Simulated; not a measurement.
# Hf2, Hartree-Fock: a self-consistent calculation at fixed positions

Program: an electronic-structure code (development build), plane waves with its own PAW datasets. The system is an isolated atom, molecule or cluster in a periodic box.

## Input

Lengths are in Å, energies in eV and positions fractional. Keys for the starting density, mixing and convergence are left out.

```yaml
crystal:
  lattice:
    - [11.035626, 0.0, 0.0]
    - [0.0, 11.035626, 0.0]
    - [0.0, 0.0, 11.035626]
  atoms:
    - { symbol: Hf, position: [0.5, 0.5, 0.338453039], spin: 1.0 }
    - { symbol: Hf, position: [0.5, 0.5, 0.661546961], spin: 1.0 }
kpoints:
  mp_grid: { grid: [1, 1, 1], shift: [0, 0, 0] }
magnetization:
  spin_polarized: true
scf:
  occupations: { method: fermi_dirac, width: 0.064 }
hamiltonian:
  pseudopotentials: { kind: paw }
  xc: hf
basis:
  ecutwfc: 420
```

## Result

- Free energy: -31186.4248 eV per cell, -15593.2124 eV per atom (its zero depends on the PAW datasets)
- Energy extrapolated to zero smearing: -31186.4248 eV per cell
- Valence electrons: 52
- k-points at the start of the run: 1
- Spin: collinear
- Total spin moment of the cell: about 4.0 μB

Electrons near each atom are the smooth valence density's integral over a sphere (radii in Å: Hf 1.40). The spheres may overlap, only waves up to 11 Å⁻¹ are summed, and the values aren't ionic charges. The spin moments are the program's own, from other spheres that don't overlap.

| Atom | Electrons | Spin moment, μB |
|---|---|---|
| Hf 1 | 23.64 | 1.64 |
| Hf 2 | 23.59 | 1.51 |

Long-wave Fourier components of the smooth valence density, as its integral over the cell times exp(-iG·r), in electrons:

| h k l | d, Å | Re | Im |
|---|---|---|---|
| 0 0 1 | 11.036 | -26.3 | -0.16 |
| 0 1 0 | 11.036 | -49.9 | -0.02 |
| 1 0 0 | 11.036 | -49.9 | 0.02 |
| 0 1 1 | 7.803 | 25.3 | 0.10 |
| 0 1 -1 | 7.803 | 25.3 | -0.12 |
| 1 0 1 | 7.803 | 25.3 | 0.12 |
| 1 0 -1 | 7.803 | 25.3 | -0.10 |
| 1 1 0 | 7.803 | 48.0 | 0.00 |
| 1 -1 0 | 7.803 | 48.0 | -0.03 |
| 1 1 1 | 6.371 | -24.5 | -0.08 |
| 1 1 -1 | 6.371 | -24.5 | 0.08 |
| 1 -1 1 | 6.371 | -24.5 | -0.11 |
| 1 -1 -1 | 6.371 | -24.4 | 0.04 |
| 0 0 2 | 5.518 | -19.7 | 0.06 |

A later search on this cell and these settings reached a state 73 meV per atom lower, so the state above isn't the ground state.
